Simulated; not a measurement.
# Ga2Pt2Mn2, PBE: a self-consistent calculation at fixed positions

Program: an electronic-structure code (development build), plane waves with its own PAW datasets. The cell is strained, with displaced atoms. It was generated, and needn't be a real material.

## Input

Lengths are in Å, energies in eV and positions fractional. Keys for the starting density, mixing and convergence are left out.

```yaml
crystal:
  lattice:
    - [4.338334, -0.035367, -0.068817]
    - [-2.199796, 3.765797, 0.036844]
    - [-0.088661, 0.003622, 5.628839]
  atoms:
    - { symbol: Ga, position: [0.333528, 0.663849, 0.762561] }
    - { symbol: Ga, position: [0.678189, 0.352828, 0.25076] }
    - { symbol: Pt, position: [0.345106, 0.664213, 0.253148] }
    - { symbol: Pt, position: [0.668033, 0.332507, 0.74279] }
    - { symbol: Mn, position: [0.991089, 0.010335, 0.990766] }
    - { symbol: Mn, position: [0.00572, 0.008917, 0.511016] }
kpoints:
  mp_grid: { grid: [5, 5, 3], shift: [0.5, 0.0, 0.0] }
magnetization:
  spin_polarized: false
scf:
  occupations: { method: fermi_dirac }
  lower_state_search: "off"
hamiltonian:
  pseudopotentials: { kind: paw }
  xc: pbe
basis:
  ecutwfc: 420
```

## Result

- Free energy: -40409.9117 eV per cell, -6734.9853 eV per atom (its zero depends on the PAW datasets)
- Energy extrapolated to zero smearing: -40409.6945 eV per cell
- Valence electrons: 92
- k-points at the start of the run: 38
- Spin: not polarised

Electrons near each atom are the smooth valence density's integral over a sphere (radii in Å: Ga 1.40, Pt 1.40, Mn 1.40). The spheres may overlap, only waves up to 11 Å⁻¹ are summed, and the values aren't ionic charges.

| Atom | Electrons |
|---|---|
| Ga 1 | 12.35 |
| Ga 2 | 12.32 |
| Pt 3 | 17.06 |
| Pt 4 | 17.08 |
| Mn 5 | 14.24 |
| Mn 6 | 14.25 |

Long-wave Fourier components of the smooth valence density, as the integral over the cell of the density times exp(-iG·r), in electrons:

| h k l | d, Å | Re | Im |
|---|---|---|---|
| 0 0 1 | 5.627 | -0.14 | 1.65 |
| 1 -1 0 | 3.780 | 1.79 | 2.15 |
| 0 1 0 | 3.748 | -0.95 | -0.96 |
| 1 0 0 | 3.727 | 0.31 | 1.15 |
| 1 -1 -1 | 3.179 | -3.64 | 1.93 |
| 1 0 -1 | 3.146 | 2.84 | -1.54 |
| 0 1 1 | 3.120 | 4.19 | 3.23 |
| 0 1 -1 | 3.118 | -4.15 | -1.58 |
| 1 -1 1 | 3.098 | 3.32 | 2.08 |
| 1 0 1 | 3.070 | -2.59 | 1.60 |
| 0 0 2 | 2.813 | -18.0 | 0.72 |
| 1 -1 -2 | 2.288 | 33.1 | 1.55 |
| 1 0 -2 | 2.275 | 30.2 | 0.16 |
| 0 1 2 | 2.251 | 30.8 | -1.96 |

This state isn't known to be the ground state. Spin polarisation was switched off, and a magnetic state may lie much lower.
